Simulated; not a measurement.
# ClAuP4Bi2, a composed functional: a self-consistent calculation at fixed positions

Program: an electronic-structure code (development build), plane waves with its own PAW datasets. The cell is a known structure type with other elements put in, then strained and with its atoms displaced. It was generated, and needn't be a real material.

## Input

Lengths are in Å, energies in eV and positions fractional. Keys for the starting density, mixing and convergence are left out.

```yaml
crystal:
  lattice:
    - [4.154357, -0.040018, 0.013615]
    - [-0.040018, 4.083815, -0.003185]
    - [0.031537, -0.007378, 9.63826]
  atoms:
    - { symbol: Cl, position: [0.983867, 0.970959, 0.504279] }
    - { symbol: Au, position: [0.037815, 0.00978, 0.979351] }
    - { symbol: P, position: [0.512181, 0.003358, 0.840628] }
    - { symbol: P, position: [0.96896, 0.495433, 0.856859] }
    - { symbol: P, position: [0.508041, 0.018971, 0.157554] }
    - { symbol: P, position: [0.034486, 0.490642, 0.159395] }
    - { symbol: Bi, position: [0.509043, 0.521965, 0.72798] }
    - { symbol: Bi, position: [0.444256, 0.493924, 0.286135] }
kpoints:
  mp_grid: { grid: [3, 3, 1], shift: [0, 0, 0] }
magnetization:
  spin_polarized: false
scf:
  occupations: { method: fermi_dirac, width: 0.0163 }
hamiltonian:
  pseudopotentials: { kind: paw }
  xc:
    exchange: pbe
    correlation: pbe
    exx: { coeff: 0.23, omega: 0.146 }
basis:
  ecutwfc: 420
```

## Result

The hybrid ran on the mesh above. Its free energy and density were then corrected to a 4×5×2 mesh, by adding the change that a PBE run showed between the two meshes.

- Free energy: -42046.5371 eV per cell, -5255.8171 eV per atom (its zero depends on the PAW datasets)
- Valence electrons: 76
- k-points at the start of the run: 5
- Spin: not polarised

Electrons near each atom are the smooth valence density's integral over a sphere (radii in Å: Cl 1.28, Au 1.40, P 1.39, Bi 1.40). The spheres may overlap, only waves up to 11 Å⁻¹ are summed, and the values aren't ionic charges.

| Atom | Electrons |
|---|---|
| Cl 1 | 6.17 |
| Au 2 | 18.25 |
| P 3 | 5.12 |
| P 4 | 5.08 |
| P 5 | 4.74 |
| P 6 | 5.00 |
| Bi 7 | 13.40 |
| Bi 8 | 13.41 |

Long-wave Fourier components of the smooth valence density, as its integral over the cell times exp(-iG·r), in electrons:

| h k l | d, Å | Re | Im |
|---|---|---|---|
| 0 0 1 | 9.638 | 16.2 | 2.49 |
| 0 0 2 | 4.819 | -5.29 | 5.73 |
| 1 0 0 | 4.154 | -1.14 | -5.55 |
| 0 1 0 | 4.083 | -1.26 | 0.38 |
| 1 0 1 | 3.824 | 7.88 | -1.91 |
| 1 0 -1 | 3.805 | 16.5 | -3.81 |
| 0 1 -1 | 3.762 | 14.2 | -4.09 |
| 0 1 1 | 3.758 | 10.4 | -0.09 |
| 0 0 3 | 3.213 | 8.39 | 4.38 |
| 1 0 2 | 3.156 | 31.9 | 1.55 |
| 1 0 -2 | 3.136 | 29.1 | -2.08 |
| 0 1 -2 | 3.118 | 29.8 | -2.06 |
| 0 1 2 | 3.113 | 30.6 | 0.75 |
| 1 -1 0 | 2.941 | 23.1 | 0.85 |

This state isn't known to be the ground state.
